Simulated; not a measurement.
# Be2BPCa, PBE: a self-consistent calculation at fixed positions

Program: an electronic-structure code (development build), plane waves with its own PAW datasets. The cell is a crystal's, with a point defect. It was generated, and needn't be a real material.

## Input

Lengths are in Å, energies in eV and positions fractional. Keys for the starting density, mixing and convergence are left out.

```yaml
crystal:
  lattice:
    - [1.721583, 3.152286, -0.030601]
    - [-2.027581, 3.328954, -0.121387]
    - [0.153693, -0.148555, 6.377522]
  atoms:
    - { symbol: Be, position: [0.316907, 0.365586, 0.61837] }
    - { symbol: Be, position: [0.656222, 0.670517, 0.384141] }
    - { symbol: B, position: [0.297806, 0.334867, 0.250472] }
    - { symbol: P, position: [0.692537, 0.652883, 0.733649] }
    - { symbol: Ca, position: [0.022586, 0.957843, 0.995353] }
kpoints:
  mp_grid: { grid: [6, 5, 3], shift: [0.0, 0.5, 0.0] }
magnetization:
  spin_polarized: false
scf:
  occupations: { method: fermi_dirac }
  lower_state_search: "off"
hamiltonian:
  pseudopotentials: { kind: paw }
  xc: pbe
basis:
  ecutwfc: 420
```

## Result

- Free energy: -2913.2456 eV per cell, -582.6491 eV per atom (its zero depends on the PAW datasets)
- Energy extrapolated to zero smearing: -2913.2031 eV per cell
- Valence electrons: 22
- k-points at the start of the run: 46
- Spin: not polarised

Electrons near each atom are the smooth valence density's integral over a sphere (radii in Å: Be 1.31, B 1.15, P 1.39, Ca 1.40). The spheres may overlap, only waves up to 11 Å⁻¹ are summed, and the values aren't ionic charges.

| Atom | Electrons |
|---|---|
| Be 1 | 1.99 |
| Be 2 | 1.71 |
| B 3 | 2.39 |
| P 4 | 4.80 |
| Ca 5 | 8.66 |

Long-wave Fourier components of the smooth valence density, as its integral over the cell times exp(-iG·r), in electrons:

| h k l | d, Å | Re | Im |
|---|---|---|---|
| 0 0 1 | 6.367 | 5.86 | 1.71 |
| 0 1 0 | 3.370 | 2.99 | 2.20 |
| 1 1 0 | 3.228 | 3.12 | 0.15 |
| 0 0 2 | 3.184 | 2.55 | -0.12 |
| 1 0 0 | 3.110 | 4.12 | -0.42 |
| 0 1 -1 | 3.060 | 8.37 | 1.62 |
| 1 1 -1 | 2.930 | 4.10 | 0.77 |
| 0 1 1 | 2.904 | 3.79 | 0.97 |
| 1 1 1 | 2.830 | 7.28 | 0.85 |
| 1 0 1 | 2.813 | 3.51 | -0.90 |
| 1 0 -1 | 2.776 | 7.45 | -0.85 |
| 0 1 -2 | 2.391 | 5.59 | 0.60 |
| 1 1 -2 | 2.317 | 5.11 | 0.29 |
| 0 1 2 | 2.244 | 4.58 | 1.49 |

This state isn't known to be the ground state.
